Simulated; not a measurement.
# AlReO4, PBE with spin-orbit coupling: a self-consistent calculation at fixed positions

Program: an electronic-structure code (development build), plane waves with its own PAW datasets. The cell is a known structure type with other elements put in, at an estimated volume. It was generated, and needn't be a real material.

## Input

Lengths are in Å, energies in eV and positions fractional. Keys for the starting density, mixing and convergence are left out.

```yaml
crystal:
  lattice:
    - [-2.358043, 2.358043, 3.195389]
    - [2.358043, -2.358043, 3.195389]
    - [2.358043, 2.358043, -3.195389]
  atoms:
    - { symbol: Al, position: [0.0, 0.0, 0.0] }
    - { symbol: Re, position: [0.25, 0.75, 0.5], spin: 2, spin_axis: [0.51056, 0.51056, -0.69186] }
    - { symbol: O, position: [0.389, 0.35, 0.503] }
    - { symbol: O, position: [0.65, 0.153, 0.039] }
    - { symbol: O, position: [0.847, 0.886, 0.497] }
    - { symbol: O, position: [0.114, 0.611, 0.961] }
kpoints:
  mp_grid: { grid: [5, 5, 5], shift: [0.5, 0.5, 0.5] }
magnetization:
  noncollinear: true
  spin_orbit: true
scf:
  occupations: { method: methfessel_paxton, width: 0.246 }
hamiltonian:
  pseudopotentials: { kind: paw_fr }
  xc: pbe
basis:
  ecutwfc: 420
```

## Result

- Free energy: -13700.0745 eV per cell, -2283.3457 eV per atom (its zero depends on the PAW datasets)
- Energy extrapolated to zero smearing: -13700.0787 eV per cell
- Valence electrons: 42
- k-points at the start of the run: 125
- Spin: spinor wavefunctions
- Total spin moment of the cell: about (0.9, 0.8, -1.4) μB

Electrons near each atom are the smooth valence density's integral over a sphere (radii in Å: Al 1.40, Re 1.40, O 0.95). The spheres may overlap, only waves up to 11 Å⁻¹ are summed, and the values aren't ionic charges. The spin moments are the program's own, under a smooth weight round each atom that overlaps its neighbours', so an atom can show some of a neighbour's spin and they needn't add up to the total.

| Atom | Electrons | Spin moment (x, y, z), μB |
|---|---|---|
| Al 1 | 3.69 | 0.03, 0.03, -0.05 |
| Re 2 | 13.76 | 0.50, 0.47, -0.84 |
| O 3 | 5.65 | 0.08, 0.08, -0.14 |
| O 4 | 5.65 | 0.08, 0.07, -0.14 |
| O 5 | 5.65 | 0.09, 0.07, -0.14 |
| O 6 | 5.65 | 0.09, 0.08, -0.13 |

Long-wave Fourier components of the smooth valence density, as its integral over the cell times exp(-iG·r), in electrons:

| h k l | d, Å | Re | Im |
|---|---|---|---|
| 0 1 0 | 3.795 | 0.74 | 8.10 |
| 0 1 -1 | 3.795 | 0.74 | -8.10 |
| 1 0 0 | 3.795 | 0.74 | -8.10 |
| 1 0 -1 | 3.795 | 0.74 | 8.10 |
| 0 0 1 | 3.335 | -8.50 | 0.00 |
| 1 -1 0 | 3.335 | -8.50 | 0.00 |
| 1 1 -1 | 3.195 | -6.32 | 0.00 |
| 1 -1 1 | 2.358 | -8.08 | 0.00 |
| 1 -1 -1 | 2.358 | -8.08 | 0.00 |
| 0 2 -1 | 2.307 | 5.94 | -14.1 |
| 1 1 0 | 2.307 | 5.94 | 14.1 |
| 1 1 -2 | 2.307 | 5.94 | 14.1 |
| 2 0 -1 | 2.307 | 5.94 | -14.1 |
| 0 1 1 | 2.003 | -2.05 | -5.63 |

This state isn't known to be the ground state.
